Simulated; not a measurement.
# B12Si2, a composed functional: a self-consistent calculation at fixed positions

Program: an electronic-structure code (development build), plane waves with its own PAW datasets. The cell is a slab in vacuum. It was generated, and needn't be a real material.

## Input

Lengths are in Å, energies in eV and positions fractional. Keys for the starting density, mixing and convergence are left out.

```yaml
crystal:
  lattice:
    - [4.093464, 0.0, 0.0]
    - [-0.012673, -4.096217, 0.0]
    - [0.0, 0.0, 19.971557]
  atoms:
    - { symbol: B, position: [0.198786, 0.503846, 0.02759] }
    - { symbol: B, position: [0.222244, 0.49729, 0.234548] }
    - { symbol: B, position: [0.497553, 0.481974, 0.174561] }
    - { symbol: B, position: [0.501768, 0.485128, 0.380782] }
    - { symbol: B, position: [0.791545, 0.505983, 0.028943] }
    - { symbol: B, position: [0.787801, 0.489488, 0.237546] }
    - { symbol: B, position: [0.498278, 0.487724, 0.089935] }
    - { symbol: B, position: [0.489889, 0.497078, 0.29408] }
    - { symbol: B, position: [0.493998, 0.207856, 0.031898] }
    - { symbol: B, position: [0.504604, 0.168013, 0.235916] }
    - { symbol: B, position: [0.483977, 0.768517, 0.033932] }
    - { symbol: B, position: [0.528572, 0.794433, 0.232914] }
    - { symbol: Si, position: [0.998632, 0.987438, 0.130799] }
    - { symbol: Si, position: [0.996858, 0.980156, 0.333876] }
kpoints:
  mp_grid: { grid: [5, 5, 1], shift: [0.5, 0.0, 0.0] }
magnetization:
  spin_polarized: false
scf:
  occupations: { method: gaussian, width: 0.0528 }
  lower_state_search: "off"
hamiltonian:
  pseudopotentials: { kind: paw }
  xc: { exchange: r2scan, correlation: pbesol }
basis:
  ecutwfc: 500
```

## Result

- Free energy: -3153.1329 eV per cell, -225.2238 eV per atom (its zero depends on the PAW datasets)
- Energy extrapolated to zero smearing: -3153.1272 eV per cell
- Valence electrons: 44
- k-points at the start of the run: 13
- Spin: not polarised

Electrons near each atom are the smooth valence density's integral over a sphere (radii in Å: B 1.15, Si 1.40). The spheres may overlap, only waves up to 11 Å⁻¹ are summed, and the values aren't ionic charges.

| Atom | Electrons |
|---|---|
| B 1 | 3.43 |
| B 2 | 3.67 |
| B 3 | 3.64 |
| B 4 | 2.26 |
| B 5 | 3.36 |
| B 6 | 3.66 |
| B 7 | 3.77 |
| B 8 | 3.71 |
| B 9 | 3.30 |
| B 10 | 3.62 |
| B 11 | 3.54 |
| B 12 | 3.83 |
| Si 13 | 2.49 |
| Si 14 | 2.50 |

Long-wave Fourier components of the smooth valence density, as its integral over the cell times exp(-iG·r), in electrons:

| h k l | d, Å | Re | Im |
|---|---|---|---|
| 0 0 1 | 19.972 | 14.2 | -29.1 |
| 0 0 2 | 9.986 | -5.15 | -7.26 |
| 0 0 3 | 6.657 | 6.90 | 0.11 |
| 0 0 4 | 4.993 | 8.40 | -5.88 |
| 0 1 0 | 4.096 | -10.0 | -0.02 |
| 1 0 0 | 4.093 | -10.3 | 0.04 |
| 0 1 1 | 4.013 | -3.68 | 6.42 |
| 0 1 -1 | 4.013 | -3.52 | -6.09 |
| 1 0 1 | 4.010 | -3.11 | 6.63 |
| 1 0 -1 | 4.010 | -3.61 | -7.23 |
| 0 0 5 | 3.994 | 5.15 | -9.20 |
| 0 1 2 | 3.790 | 0.47 | 1.83 |
| 0 1 -2 | 3.790 | 0.41 | -1.62 |
| 1 0 2 | 3.788 | 1.29 | 1.55 |

This state isn't known to be the ground state.
